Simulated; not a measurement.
# La4Co2F8, r2SCAN: a self-consistent calculation at fixed positions

Program: an electronic-structure code (development build), plane waves with its own PAW datasets. The cell is a known structure type with other elements put in, at an estimated volume. It was generated, and needn't be a real material.

## Input

Lengths are in Å, energies in eV and positions fractional. Keys for the starting density, mixing and convergence are left out.

```yaml
crystal:
  lattice:
    - [-5.6031594, 0.0, 0.0]
    - [0.0, -5.60111821, 0.0]
    - [0.0, 2.80055911, 6.40331985]
  atoms:
    - { symbol: La, position: [0.9997, 0.3612, 0.7224] }
    - { symbol: La, position: [0.5003, 0.8612, 0.7224] }
    - { symbol: La, position: [0.4997, 0.1388, 0.2776] }
    - { symbol: La, position: [0.0003, 0.6388, 0.2776] }
    - { symbol: Co, position: [0.0, 0.0, 0.0] }
    - { symbol: Co, position: [0.5, 0.5, 0.0] }
    - { symbol: F, position: [0.75, 0.7589, 0.0178] }
    - { symbol: F, position: [0.25, 0.7411, 0.9822] }
    - { symbol: F, position: [0.25, 0.2411, 0.9822] }
    - { symbol: F, position: [0.75, 0.2589, 0.0178] }
    - { symbol: F, position: [0.9937, 0.162, 0.324] }
    - { symbol: F, position: [0.5063, 0.662, 0.324] }
    - { symbol: F, position: [0.4937, 0.338, 0.676] }
    - { symbol: F, position: [0.0063, 0.838, 0.676] }
kpoints:
  mp_grid: { grid: [3, 4, 3], shift: [0.0, 0.0, 0.5] }
magnetization:
  spin_polarized: false
scf:
  occupations: { method: fermi_dirac, width: 0.1026 }
  lower_state_search: "off"
hamiltonian:
  pseudopotentials: { kind: paw }
  xc: r2scan
basis:
  ecutwfc: 500
```

## Result

- Free energy: -41806.3475 eV per cell, -2986.1677 eV per atom (its zero depends on the PAW datasets)
- Energy extrapolated to zero smearing: -41806.0669 eV per cell
- Valence electrons: 134
- k-points at the start of the run: 14
- Spin: not polarised

Electrons near each atom are the smooth valence density's integral over a sphere (radii in Å: La 1.40, Co 1.39, F 0.96). The spheres may overlap, only waves up to 11 Å⁻¹ are summed, and the values aren't ionic charges.

| Atom | Electrons |
|---|---|
| La 1 | 8.25 |
| La 2 | 8.25 |
| La 3 | 8.25 |
| La 4 | 8.25 |
| Co 5 | 17.18 |
| Co 6 | 17.18 |
| F 7 | 6.81 |
| F 8 | 6.81 |
| F 9 | 6.81 |
| F 10 | 6.81 |
| F 11 | 6.74 |
| F 12 | 6.74 |
| F 13 | 6.74 |
| F 14 | 6.74 |

Long-wave Fourier components of the smooth valence density, as its integral over the cell times exp(-iG·r), in electrons:

| h k l | d, Å | Re | Im |
|---|---|---|---|
| 0 0 1 | 6.403 | 39.8 | 0.00 |
| 1 0 1 | 4.217 | 3.58 | 0.00 |
| 1 0 -1 | 4.217 | -3.58 | 0.00 |
| 1 1 0 | 3.784 | 26.2 | 0.00 |
| 1 1 -1 | 3.784 | 26.2 | 0.00 |
| 1 -1 0 | 3.784 | 26.2 | 0.00 |
| 1 -1 1 | 3.784 | 26.2 | 0.00 |
| 0 0 2 | 3.202 | 18.1 | 0.00 |
| 1 1 1 | 2.904 | 16.8 | 0.00 |
| 1 1 -2 | 2.904 | 16.8 | 0.00 |
| 1 -1 2 | 2.904 | 16.8 | 0.00 |
| 1 -1 -1 | 2.904 | 16.8 | 0.00 |
| 2 0 0 | 2.802 | 38.6 | 0.00 |
| 0 2 -1 | 2.801 | 38.7 | 0.00 |

This state isn't known to be the ground state.
